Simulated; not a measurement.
# Ta2Bi4S7, r2SCAN: a self-consistent calculation at fixed positions

Program: an electronic-structure code (development build), plane waves with its own PAW datasets. The cell is a crystal's, with a point defect. It was generated, and needn't be a real material.

## Input

Lengths are in Å, energies in eV and positions fractional. Keys for the starting density, mixing and convergence are left out.

```yaml
crystal:
  lattice:
    - [-0.021389, 3.916418, -0.008371]
    - [6.796737, -1.995534, 0.034479]
    - [-0.502971, 1.986031, -11.757436]
  atoms:
    - { symbol: Ta, position: [0.995613, 0.994067, 0.999739] }
    - { symbol: Ta, position: [0.99684, 0.506442, 0.501175] }
    - { symbol: Bi, position: [0.222819, 0.082928, 0.630314] }
    - { symbol: Bi, position: [0.774736, 0.914287, 0.364391] }
    - { symbol: Bi, position: [0.349136, 0.563798, 0.860797] }
    - { symbol: Bi, position: [0.653412, 0.441815, 0.133496] }
    - { symbol: S, position: [0.681711, 0.307695, 0.936934] }
    - { symbol: S, position: [0.323072, 0.694816, 0.067112] }
    - { symbol: S, position: [9.8e-05, 0.825021, 0.829493] }
    - { symbol: S, position: [0.00117, 0.175492, 0.170728] }
    - { symbol: S, position: [0.364949, 0.181142, 0.431021] }
    - { symbol: S, position: [0.849068, 0.36346, 0.673251] }
    - { symbol: S, position: [0.15519, 0.64254, 0.326377] }
kpoints:
  mp_grid: { grid: [5, 3, 2], shift: [0.0, 0.5, 0.5] }
magnetization:
  spin_polarized: true
scf:
  occupations: { method: methfessel_paxton, width: 0.0543 }
hamiltonian:
  pseudopotentials: { kind: paw }
  xc: r2scan
total_charge: 1
basis:
  ecutwfc: 500
```

## Result

- Free energy: -75882.1564 eV per cell, -5837.0890 eV per atom (its zero depends on the PAW datasets)
- Energy extrapolated to zero smearing: -75882.1566 eV per cell
- Valence electrons: 127
- k-points at the start of the run: 15
- Spin: collinear
- Total spin moment of the cell: about 0.1 μB

Electrons near each atom are the smooth valence density's integral over a sphere (radii in Å: Ta 1.40, Bi 1.40, S 1.32). The spheres may overlap, only waves up to 11 Å⁻¹ are summed, and the values aren't ionic charges. The spin moments are the program's own, from other spheres that don't overlap.

| Atom | Electrons | Spin moment, μB |
|---|---|---|
| Ta 1 | 11.06 | 0.44 |
| Ta 2 | 10.98 | -0.37 |
| Bi 3 | 12.70 | -0.03 |
| Bi 4 | 12.66 | 0.02 |
| Bi 5 | 12.71 | 0.04 |
| Bi 6 | 12.75 | 0.02 |
| S 7 | 5.39 | -0.01 |
| S 8 | 5.37 | -0.01 |
| S 9 | 5.53 | -0.01 |
| S 10 | 5.48 | -0.01 |
| S 11 | 5.37 | 0.01 |
| S 12 | 5.46 | 0.01 |
| S 13 | 5.49 | 0.01 |

Long-wave Fourier components of the smooth valence density, as its integral over the cell times exp(-iG·r), in electrons:

| h k l | d, Å | Re | Im |
|---|---|---|---|
| 0 0 1 | 11.751 | 4.94 | -2.41 |
| 0 1 0 | 6.779 | -4.90 | -2.96 |
| 0 1 -1 | 5.993 | -11.0 | 5.33 |
| 0 0 2 | 5.875 | 14.1 | 3.14 |
| 0 1 1 | 5.758 | -4.89 | 2.67 |
| 0 1 -2 | 4.545 | 23.1 | -4.29 |
| 0 1 2 | 4.341 | -20.2 | -0.88 |
| 0 0 3 | 3.917 | 0.76 | -3.40 |
| 1 -1 1 | 3.735 | 13.4 | 2.39 |
| 1 -1 0 | 3.716 | 9.31 | -3.69 |
| 1 0 0 | 3.710 | 13.9 | -2.09 |
| 1 0 1 | 3.700 | 8.52 | 3.98 |
| 0 1 -3 | 3.462 | 28.8 | 0.51 |
| 1 -1 2 | 3.422 | -22.5 | -2.52 |

This state isn't known to be the ground state.
